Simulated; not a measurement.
# Ag2Sn2, PBE: a self-consistent calculation at fixed positions

Program: an electronic-structure code (development build), plane waves with its own PAW datasets. The cell is a known structure type with other elements put in, then strained and with its atoms displaced. It was generated, and needn't be a real material.

## Input

Lengths are in Å, energies in eV and positions fractional. Keys for the starting density, mixing and convergence are left out.

```yaml
crystal:
  lattice:
    - [4.536696, 0.019352, -0.003652]
    - [-2.251589, 3.709448, -0.032052]
    - [-0.004666, -0.049979, 5.507469]
  atoms:
    - { symbol: Ag, position: [0.036501, 0.076288, 0.026176] }
    - { symbol: Ag, position: [0.09489, 0.05301, 0.534445] }
    - { symbol: Sn, position: [0.332815, 0.74927, 0.222482] }
    - { symbol: Sn, position: [0.692085, 0.337837, 0.771759] }
kpoints:
  mp_grid: { grid: [5, 5, 3], shift: [0.0, 0.5, 0.5] }
magnetization:
  spin_polarized: false
scf:
  occupations: { method: gaussian, width: 0.0174 }
  lower_state_search: "off"
hamiltonian:
  pseudopotentials: { kind: paw }
  xc: pbe
basis:
  ecutwfc: 420
```

## Result

- Free energy: -27228.8911 eV per cell, -6807.2228 eV per atom (its zero depends on the PAW datasets)
- Energy extrapolated to zero smearing: -27228.8909 eV per cell
- Valence electrons: 66
- k-points at the start of the run: 38
- Spin: not polarised

Electrons near each atom are the smooth valence density's integral over a sphere (radii in Å: Ag 1.40, Sn 1.40). The spheres may overlap, only waves up to 11 Å⁻¹ are summed, and the values aren't ionic charges.

| Atom | Electrons |
|---|---|
| Ag 1 | 18.26 |
| Ag 2 | 18.16 |
| Sn 3 | 12.24 |
| Sn 4 | 12.21 |

Long-wave Fourier components of the smooth valence density, as its integral over the cell times exp(-iG·r), in electrons:

| h k l | d, Å | Re | Im |
|---|---|---|---|
| 0 0 1 | 5.507 | 3.72 | 0.91 |
| 1 0 0 | 3.888 | 18.1 | -11.0 |
| 1 -1 0 | 3.858 | 13.9 | -3.05 |
| 0 1 0 | 3.719 | 21.3 | -9.92 |
| 1 0 -1 | 3.192 | 15.0 | 2.67 |
| 1 -1 1 | 3.172 | 10.3 | 9.12 |
| 1 0 1 | 3.160 | -13.1 | 5.47 |
| 1 -1 -1 | 3.148 | -13.9 | 3.61 |
| 0 1 -1 | 3.108 | -16.4 | 2.26 |
| 0 1 1 | 3.056 | 13.8 | -4.77 |
| 0 0 2 | 2.753 | 7.53 | -9.30 |
| 2 -1 0 | 2.268 | 27.1 | -5.88 |
| 1 0 -2 | 2.259 | 27.5 | -1.60 |
| 1 -1 2 | 2.250 | 27.8 | -4.43 |

This state isn't known to be the ground state.
